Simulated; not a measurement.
# YBO4Si, PBE0: a self-consistent calculation at fixed positions

Program: an electronic-structure code (development build), plane waves with its own PAW datasets. The cell is a known structure type with other elements put in, then strained and with its atoms displaced. It was generated, and needn't be a real material.

## Input

Lengths are in Å, energies in eV and positions fractional. Keys for the starting density, mixing and convergence are left out.

```yaml
crystal:
  lattice:
    - [0.002685, 4.607504, -0.000468]
    - [4.603796, 0.002685, -0.002849]
    - [2.305446, 2.305457, -3.560275]
  atoms:
    - { symbol: "Y", position: [0.440383, 0.449869, 0.057247] }
    - { symbol: B, position: [0.760045, 0.234655, 0.492836] }
    - { symbol: O, position: [0.307872, 0.414829, 0.711878] }
    - { symbol: O, position: [0.587606, 0.049414, 0.261985] }
    - { symbol: O, position: [0.972641, 0.850275, 0.691295] }
    - { symbol: O, position: [0.138947, 0.738783, 0.247749] }
    - { symbol: Si, position: [0.982478, 0.954795, 0.005161] }
kpoints:
  mp_grid: { grid: [3, 3, 3], shift: [0, 0, 0] }
magnetization:
  spin_polarized: false
scf:
  occupations: { method: fermi_dirac }
hamiltonian:
  pseudopotentials: { kind: paw }
  xc: pbe0
basis:
  ecutwfc: 420
```

## Result

The hybrid ran on the mesh above. Its free energy and density were then corrected to a 5×5×5 mesh, by adding the change that a PBE run showed between the two meshes.

- Free energy: -6910.5719 eV per cell, -987.2246 eV per atom (its zero depends on the PAW datasets)
- Valence electrons: 42
- k-points at the start of the run: 14
- Spin: not polarised

Electrons near each atom are the smooth valence density's integral over a sphere (radii in Å: Y 1.40, B 1.15, O 0.95, Si 1.40). The spheres may overlap, only waves up to 11 Å⁻¹ are summed, and the values aren't ionic charges.

| Atom | Electrons |
|---|---|
| Y 1 | 9.41 |
| B 2 | 2.19 |
| O 3 | 5.67 |
| O 4 | 5.80 |
| O 5 | 5.68 |
| O 6 | 5.88 |
| Si 7 | 5.19 |

Long-wave Fourier components of the smooth valence density, as its integral over the cell times exp(-iG·r), in electrons:

| h k l | d, Å | Re | Im |
|---|---|---|---|
| 1 0 1 | 3.868 | -3.58 | 2.83 |
| 0 1 1 | 3.868 | -3.52 | -4.30 |
| 1 0 0 | 3.867 | -2.32 | -5.85 |
| 0 1 0 | 3.863 | -1.69 | 1.73 |
| 0 0 1 | 3.559 | 2.54 | -2.91 |
| 1 1 1 | 3.259 | 3.20 | 0.18 |
| 1 -1 0 | 3.255 | 4.04 | -1.65 |
| 1 1 2 | 2.405 | 7.77 | -12.7 |
| 1 -1 -1 | 2.403 | 4.43 | -10.7 |
| 1 1 0 | 2.402 | 5.48 | 15.3 |
| 1 -1 1 | 2.401 | 2.21 | 11.2 |
| 2 0 1 | 2.304 | -6.69 | -0.02 |
| 0 2 1 | 2.302 | -4.72 | 0.73 |
| 0 1 2 | 2.110 | -3.26 | -1.51 |

This state isn't known to be the ground state.
